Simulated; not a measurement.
# Te4Zr2, PBE: a self-consistent calculation at fixed positions

Program: an electronic-structure code (development build), plane waves with its own PAW datasets. The cell is a known structure type with other elements put in, then strained and with its atoms displaced. It was generated, and needn't be a real material.

## Input

Lengths are in Å, energies in eV and positions fractional. Keys for the starting density, mixing and convergence are left out.

```yaml
crystal:
  lattice:
    - [4.427265, -0.002916, -0.06129]
    - [2.219394, -8.76153, -0.041642]
    - [0.060826, -0.005523, -4.437063]
  atoms:
    - { symbol: Te, position: [0.755085, 0.489979, 0.741932] }
    - { symbol: Te, position: [0.238075, 0.5088, 0.239995] }
    - { symbol: Zr, position: [0.110844, 0.779043, 0.751868] }
    - { symbol: Zr, position: [0.896753, 0.210106, 0.244341] }
    - { symbol: Te, position: [0.443273, 0.123185, 0.744299] }
    - { symbol: Te, position: [0.548679, 0.895124, 0.253866] }
kpoints:
  mp_grid: { grid: [4, 2, 4], shift: [0.0, 0.5, 0.0] }
magnetization:
  spin_polarized: false
scf:
  occupations: { method: fermi_dirac }
  lower_state_search: "off"
hamiltonian:
  pseudopotentials: { kind: paw }
  xc: pbe
basis:
  ecutwfc: 420
```

## Result

- Free energy: -36287.7861 eV per cell, -6047.9644 eV per atom (its zero depends on the PAW datasets)
- Energy extrapolated to zero smearing: -36287.6708 eV per cell
- Valence electrons: 88
- k-points at the start of the run: 16
- Spin: not polarised

Electrons near each atom are the smooth valence density's integral over a sphere (radii in Å: Te 1.40, Zr 1.40). The spheres may overlap, only waves up to 11 Å⁻¹ are summed, and the values aren't ionic charges.

| Atom | Electrons |
|---|---|
| Te 1 | 14.04 |
| Te 2 | 14.05 |
| Zr 3 | 9.74 |
| Zr 4 | 9.75 |
| Te 5 | 14.13 |
| Te 6 | 14.10 |

Long-wave Fourier components of the smooth valence density, as the integral over the cell of the density times exp(-iG·r), in electrons:

| h k l | d, Å | Re | Im |
|---|---|---|---|
| 0 1 0 | 8.760 | -2.65 | -1.24 |
| 0 0 1 | 4.436 | -0.19 | 0.01 |
| 0 2 0 | 4.380 | 12.4 | -1.24 |
| 1 1 0 | 4.293 | -9.61 | 0.85 |
| 1 0 0 | 4.290 | -8.86 | -0.86 |
| 0 1 1 | 3.961 | 1.02 | -1.35 |
| 0 1 -1 | 3.953 | -2.16 | 1.40 |
| 1 2 0 | 3.530 | -17.2 | 0.53 |
| 1 -1 0 | 3.525 | -19.1 | -0.55 |
| 1 1 1 | 3.128 | 5.13 | 1.60 |
| 1 0 1 | 3.125 | -4.63 | -1.41 |
| 0 2 1 | 3.120 | 11.6 | -2.66 |
| 0 2 -1 | 3.113 | -12.0 | 2.47 |
| 1 0 -1 | 3.044 | 6.22 | -0.51 |

This state isn't known to be the ground state.
